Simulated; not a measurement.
# PdSr2O3, a composed functional: a self-consistent calculation at fixed positions

Program: an electronic-structure code (development build), plane waves with its own PAW datasets. The cell is strained, with displaced atoms. It was generated, and needn't be a real material.

## Input

Lengths are in Å, energies in eV and positions fractional. Keys for the starting density, mixing and convergence are left out.

```yaml
crystal:
  lattice:
    - [-0.000123, 3.950807, 0.008463]
    - [3.476489, -0.000109, -0.016109]
    - [1.76745, 1.961703, -6.440726]
  atoms:
    - { symbol: Pd, position: [0.489045, 0.963346, 0.992428], spin: 1.0 }
    - { symbol: Sr, position: [0.171179, 0.624737, 0.697831] }
    - { symbol: Sr, position: [0.838508, 0.329736, 0.287719] }
    - { symbol: O, position: [0.348852, 0.862712, 0.331357] }
    - { symbol: O, position: [0.629831, 0.1803, 0.670565] }
    - { symbol: O, position: [0.019728, 0.025337, 0.001422] }
kpoints:
  mp_grid: { grid: [3, 3, 2], shift: [0, 0, 0] }
magnetization:
  spin_polarized: true
scf:
  occupations: { method: methfessel_paxton, width: 0.0107 }
hamiltonian:
  pseudopotentials: { kind: paw }
  xc: { preset: r2scan0, exx: 0.167 }
basis:
  ecutwfc: 500
```

## Result

The hybrid ran on the mesh above. Its free energy and density were then corrected to a 5×5×3 mesh, by adding the change that an r2SCAN run showed between the two meshes.

- Free energy: -15805.0964 eV per cell, -2634.1827 eV per atom (its zero depends on the PAW datasets)
- Valence electrons: 56
- k-points at the start of the run: 10
- Spin: collinear, with every site's spin moment under 0.01 μB

Electrons near each atom are the smooth valence density's integral over a sphere (radii in Å: Pd 1.40, Sr 1.40, O 0.95). The spheres may overlap, only waves up to 11 Å⁻¹ are summed, and the values aren't ionic charges.

| Atom | Electrons |
|---|---|
| Pd 1 | 17.65 |
| Sr 2 | 8.18 |
| Sr 3 | 8.15 |
| O 4 | 5.67 |
| O 5 | 5.69 |
| O 6 | 5.81 |

Long-wave Fourier components of the smooth valence density, as the integral over the cell of the density times exp(-iG·r), in electrons:

| h k l | d, Å | Re | Im |
|---|---|---|---|
| 0 0 1 | 6.437 | 11.7 | 0.53 |
| 1 0 0 | 3.781 | -8.97 | -2.19 |
| 1 0 1 | 3.772 | -3.92 | -2.33 |
| 0 1 1 | 3.364 | 15.1 | 0.75 |
| 0 1 0 | 3.348 | 15.8 | 0.47 |
| 0 0 2 | 3.218 | 3.25 | 0.37 |
| 1 0 -1 | 2.913 | -6.80 | 0.56 |
| 1 0 2 | 2.900 | -5.81 | -2.48 |
| 0 1 2 | 2.713 | 13.2 | 5.66 |
| 0 1 -1 | 2.689 | 13.6 | 3.11 |
| 1 -1 0 | 2.610 | -21.6 | 1.51 |
| 1 1 1 | 2.610 | -21.3 | -5.28 |
| 1 -1 -1 | 2.427 | 0.07 | 2.21 |
| 1 1 2 | 2.422 | 1.01 | -4.96 |

This state isn't known to be the ground state.
